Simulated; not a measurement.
# Ba2Zn2S2O2, a composed functional: a self-consistent calculation at fixed positions

Program: an electronic-structure code (development build), plane waves with its own PAW datasets. The cell is strained, with displaced atoms. It was generated, and needn't be a real material.

## Input

Lengths are in Å, energies in eV and positions fractional. Keys for the starting density, mixing and convergence are left out.

```yaml
crystal:
  lattice:
    - [3.986529, 0.002982, -0.003337]
    - [1.988426, -6.486639, -0.006316]
    - [0.005152, -0.004424, -6.166098]
  atoms:
    - { symbol: Ba, position: [0.386816, 0.220273, 0.764599] }
    - { symbol: Ba, position: [0.609251, 0.780815, 0.24092] }
    - { symbol: Zn, position: [0.107178, 0.79311, 0.742691] }
    - { symbol: Zn, position: [0.90302, 0.202656, 0.227148] }
    - { symbol: S, position: [0.694898, 0.602398, 0.753162] }
    - { symbol: S, position: [0.311114, 0.388228, 0.26125] }
    - { symbol: O, position: [0.009416, 0.990785, 0.987575] }
    - { symbol: O, position: [0.995068, 0.009896, 0.505377] }
kpoints:
  mp_grid: { grid: [5, 3, 3], shift: [0.0, 0.0, 0.5] }
magnetization:
  spin_polarized: false
scf:
  occupations: { method: fermi_dirac, width: 0.0542 }
  lower_state_search: "off"
hamiltonian:
  pseudopotentials: { kind: paw }
  xc: { exchange: { slater: 0.36, rpw86: 0.64 }, correlation: lyp }
basis:
  ecutwfc: 420
```

## Result

- Free energy: -21320.1707 eV per cell, -2665.0213 eV per atom (its zero depends on the PAW datasets)
- Energy extrapolated to zero smearing: -21320.1707 eV per cell
- Valence electrons: 68
- k-points at the start of the run: 23
- Spin: not polarised

Electrons near each atom are the smooth valence density's integral over a sphere (radii in Å: Ba 1.40, Zn 1.40, S 1.32, O 0.95). The spheres may overlap, only waves up to 11 Å⁻¹ are summed, and the values aren't ionic charges.

| Atom | Electrons |
|---|---|
| Ba 1 | 7.35 |
| Ba 2 | 7.36 |
| Zn 3 | 11.59 |
| Zn 4 | 11.49 |
| S 5 | 5.41 |
| S 6 | 5.40 |
| O 7 | 5.64 |
| O 8 | 5.59 |

Long-wave Fourier components of the smooth valence density, as the integral over the cell of the density times exp(-iG·r), in electrons:

| h k l | d, Å | Re | Im |
|---|---|---|---|
| 0 1 0 | 6.488 | 12.4 | -0.21 |
| 0 0 1 | 6.166 | 1.84 | 0.77 |
| 0 1 1 | 4.473 | -12.3 | -0.92 |
| 0 1 -1 | 4.466 | 13.4 | -1.25 |
| 1 0 0 | 3.812 | 15.1 | -0.67 |
| 1 1 0 | 3.809 | 15.4 | -0.54 |
| 1 0 1 | 3.244 | 10.0 | 1.12 |
| 0 2 0 | 3.244 | -11.2 | -0.31 |
| 1 1 1 | 3.244 | -9.29 | -0.23 |
| 1 0 -1 | 3.241 | -9.41 | 0.27 |
| 1 1 -1 | 3.238 | 9.76 | -1.85 |
| 0 0 2 | 3.083 | -20.0 | -2.07 |
| 1 -1 0 | 2.934 | 10.8 | -0.01 |
| 1 2 0 | 2.929 | 10.5 | 0.06 |

This state isn't known to be the ground state.
